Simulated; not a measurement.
# N2Zn2Li2, a composed functional: a self-consistent calculation at fixed positions

Program: an electronic-structure code (development build), plane waves with its own PAW datasets. The cell is strained, with displaced atoms. It was generated, and needn't be a real material.

## Input

Lengths are in Å, energies in eV and positions fractional. Keys for the starting density, mixing and convergence are left out.

```yaml
crystal:
  lattice:
    - [-2.497536, 8.0e-06, 2.497526]
    - [2.497523, 1.5e-05, 2.497514]
    - [7.0e-06, 4.995046, 2.3e-05]
  atoms:
    - { symbol: "N", position: [0.989503, 0.985698, 0.00182] }
    - { symbol: "N", position: [0.523945, 0.503144, 0.496659] }
    - { symbol: Zn, position: [0.007527, 0.509796, 0.743458] }
    - { symbol: Zn, position: [0.492726, 0.006798, 0.247871] }
    - { symbol: Li, position: [0.000753, 0.508147, 0.259968] }
    - { symbol: Li, position: [0.513814, 0.97022, 0.770488] }
kpoints:
  mp_grid: { grid: [3, 3, 2], shift: [0, 0, 0] }
magnetization:
  spin_polarized: false
scf:
  occupations: { method: cold, width: 0.2693 }
hamiltonian:
  pseudopotentials: { kind: paw }
  xc:
    exchange: pbe
    correlation: pbe
    exx: { coeff: 0.398, omega: 0.306 }
basis:
  ecutwfc: 420
```

## Result

The hybrid ran on the mesh above. Its free energy and density were then corrected to a 5×5×4 mesh, by adding the change that a PBE run showed between the two meshes.

- Free energy: -7816.5388 eV per cell, -1302.7565 eV per atom (its zero depends on the PAW datasets)
- Valence electrons: 40
- k-points at the start of the run: 10
- Spin: not polarised

Electrons near each atom are the smooth valence density's integral over a sphere (radii in Å: N 1.02, Zn 1.40, Li 1.40). The spheres may overlap, only waves up to 11 Å⁻¹ are summed, and the values aren't ionic charges.

| Atom | Electrons |
|---|---|
| N 1 | 4.83 |
| N 2 | 4.83 |
| Zn 3 | 11.54 |
| Zn 4 | 11.55 |
| Li 5 | 3.52 |
| Li 6 | 3.51 |

Long-wave Fourier components of the smooth valence density, as the integral over the cell of the density times exp(-iG·r), in electrons:

| h k l | d, Å | Re | Im |
|---|---|---|---|
| 0 0 1 | 4.995 | -0.12 | -0.17 |
| 1 0 0 | 3.532 | 0.05 | 0.19 |
| 0 1 0 | 3.532 | -0.04 | 1.11 |
| 1 0 1 | 2.884 | 5.84 | 12.6 |
| 0 1 1 | 2.884 | 6.51 | -12.6 |
| 1 0 -1 | 2.884 | 6.12 | -13.1 |
| 0 1 -1 | 2.884 | 8.71 | 13.1 |
| 1 -1 0 | 2.498 | -12.8 | -0.85 |
| 0 0 2 | 2.498 | -12.8 | -0.12 |
| 1 1 0 | 2.498 | -12.9 | 0.69 |
| 1 -1 -1 | 2.234 | 1.17 | 0.34 |
| 1 1 1 | 2.234 | -0.46 | 0.73 |
| 1 -1 1 | 2.234 | -0.93 | 0.28 |
| 1 1 -1 | 2.234 | 0.64 | 0.76 |

This state isn't known to be the ground state.
